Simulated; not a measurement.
# Ba2WO6Fe, PBE: a self-consistent calculation at fixed positions

Program: an electronic-structure code (development build), plane waves with its own PAW datasets. The cell is a slab in vacuum. It was generated, and needn't be a real material.

## Input

Lengths are in Å, energies in eV and positions fractional. Keys for the starting density, mixing and convergence are left out.

```yaml
crystal:
  lattice:
    - [5.786573, 0.0, 0.0]
    - [-2.722637, 4.89597, 0.0]
    - [0.0, 0.0, 14.078028]
  atoms:
    - { symbol: Ba, position: [0.55986, 0.401587, 0.202635] }
    - { symbol: Ba, position: [0.198811, 0.788815, 0.046987] }
    - { symbol: W, position: [0.872097, 0.080384, 0.123901] }
    - { symbol: O, position: [0.009334, 0.94531, 0.214092] }
    - { symbol: O, position: [0.197431, 0.306679, 0.033443] }
    - { symbol: O, position: [0.688378, 0.266002, 0.036418] }
    - { symbol: O, position: [0.501426, 0.886673, 0.192382] }
    - { symbol: O, position: [0.058388, 0.414485, 0.207406] }
    - { symbol: O, position: [0.750384, 0.814482, 0.041806] }
    - { symbol: Fe, position: [0.207946, 0.783147, 0.288313] }
kpoints:
  mp_grid: { grid: [4, 4, 1], shift: [0.0, 0.0, 0.0] }
magnetization:
  spin_polarized: false
scf:
  occupations: { method: fermi_dirac }
  lower_state_search: "off"
hamiltonian:
  pseudopotentials: { kind: paw }
  xc: pbe
basis:
  ecutwfc: 420
```

## Result

- Free energy: -30169.2276 eV per cell, -3016.9228 eV per atom (its zero depends on the PAW datasets)
- Energy extrapolated to zero smearing: -30169.0421 eV per cell
- Valence electrons: 86
- k-points at the start of the run: 10
- Spin: not polarised

Electrons near each atom are the smooth valence density's integral over a sphere (radii in Å: Ba 1.40, W 1.40, O 0.95, Fe 1.40). The spheres may overlap, only waves up to 11 Å⁻¹ are summed, and the values aren't ionic charges.

| Atom | Electrons |
|---|---|
| Ba 1 | 7.40 |
| Ba 2 | 7.40 |
| W 3 | 13.36 |
| O 4 | 5.74 |
| O 5 | 5.51 |
| O 6 | 5.51 |
| O 7 | 5.65 |
| O 8 | 5.62 |
| O 9 | 5.76 |
| Fe 10 | 15.32 |

Long-wave Fourier components of the smooth valence density, as its integral over the cell times exp(-iG·r), in electrons:

| h k l | d, Å | Re | Im |
|---|---|---|---|
| 0 0 1 | 14.078 | 40.2 | -57.6 |
| 0 0 2 | 7.039 | -11.9 | -31.3 |
| 1 0 0 | 5.057 | 11.8 | -6.33 |
| 1 -1 0 | 4.905 | -9.53 | 4.07 |
| 0 1 0 | 4.896 | 12.6 | 7.67 |
| 1 0 1 | 4.759 | -3.22 | -0.54 |
| 1 0 -1 | 4.759 | 12.6 | 16.7 |
| 0 0 3 | 4.693 | 1.38 | 2.14 |
| 1 -1 1 | 4.632 | 5.12 | 18.1 |
| 1 -1 -1 | 4.632 | 2.68 | -0.89 |
| 0 1 1 | 4.624 | 15.7 | -15.7 |
| 0 1 -1 | 4.624 | -2.77 | 2.27 |
| 1 0 2 | 4.107 | 9.77 | 7.47 |
| 1 0 -2 | 4.107 | -15.0 | 15.7 |

This state isn't known to be the ground state.
